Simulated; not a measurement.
# W4B4, r2SCAN: a self-consistent calculation at fixed positions

Program: an electronic-structure code (development build), plane waves with its own PAW datasets. The cell is a known structure type with other elements put in, at an estimated volume. It was generated, and needn't be a real material.

## Input

Lengths are in Å, energies in eV and positions fractional. Keys for the starting density, mixing and convergence are left out.

```yaml
crystal:
  lattice:
    - [0.0, 3.15372657, 0.0]
    - [3.15372657, 0.0, 0.0]
    - [1.57686379, 1.57686379, -8.61815478]
  atoms:
    - { symbol: W, position: [0.197, 0.197, 0.606] }
    - { symbol: W, position: [0.947, 0.447, 0.106] }
    - { symbol: W, position: [0.553, 0.053, 0.894] }
    - { symbol: W, position: [0.803, 0.803, 0.394] }
    - { symbol: B, position: [0.352, 0.352, 0.296] }
    - { symbol: B, position: [0.102, 0.602, 0.796] }
    - { symbol: B, position: [0.398, 0.898, 0.204] }
    - { symbol: B, position: [0.648, 0.648, 0.704] }
kpoints:
  mp_grid: { grid: [6, 6, 2], shift: [0.0, 0.0, 0.5] }
magnetization:
  spin_polarized: false
scf:
  occupations: { method: gaussian, width: 0.2202 }
  lower_state_search: "off"
hamiltonian:
  pseudopotentials: { kind: paw }
  xc: r2scan
basis:
  ecutwfc: 500
```

## Result

- Free energy: -42217.8999 eV per cell, -5277.2375 eV per atom (its zero depends on the PAW datasets)
- Energy extrapolated to zero smearing: -42217.8781 eV per cell
- Valence electrons: 68
- k-points at the start of the run: 21
- Spin: not polarised

Electrons near each atom are the smooth valence density's integral over a sphere (radii in Å: W 1.40, B 1.15). The spheres may overlap, only waves up to 11 Å⁻¹ are summed, and the values aren't ionic charges.

| Atom | Electrons |
|---|---|
| W 1 | 12.74 |
| W 2 | 12.74 |
| W 3 | 12.74 |
| W 4 | 12.74 |
| B 5 | 3.43 |
| B 6 | 3.43 |
| B 7 | 3.43 |
| B 8 | 3.43 |

Long-wave Fourier components of the smooth valence density, as its integral over the cell times exp(-iG·r), in electrons:

| h k l | d, Å | Re | Im |
|---|---|---|---|
| 0 0 2 | 4.309 | 2.63 | 0.00 |
| 0 1 0 | 3.102 | 3.26 | -3.26 |
| 0 1 1 | 3.102 | 3.26 | 3.26 |
| 1 0 0 | 3.102 | 3.26 | 3.26 |
| 1 0 1 | 3.102 | 3.26 | -3.26 |
| 0 1 2 | 2.765 | -8.91 | 8.91 |
| 1 0 2 | 2.765 | -8.91 | -8.91 |
| 0 1 -1 | 2.765 | -8.90 | -8.90 |
| 1 0 -1 | 2.765 | -8.90 | 8.90 |
| 0 1 3 | 2.327 | 10.4 | 10.4 |
| 0 1 -2 | 2.327 | 10.4 | -10.4 |
| 1 0 3 | 2.327 | 10.4 | -10.4 |
| 1 0 -2 | 2.327 | 10.4 | 10.4 |
| 1 1 0 | 2.159 | -14.9 | 0.00 |

This state isn't known to be the ground state.
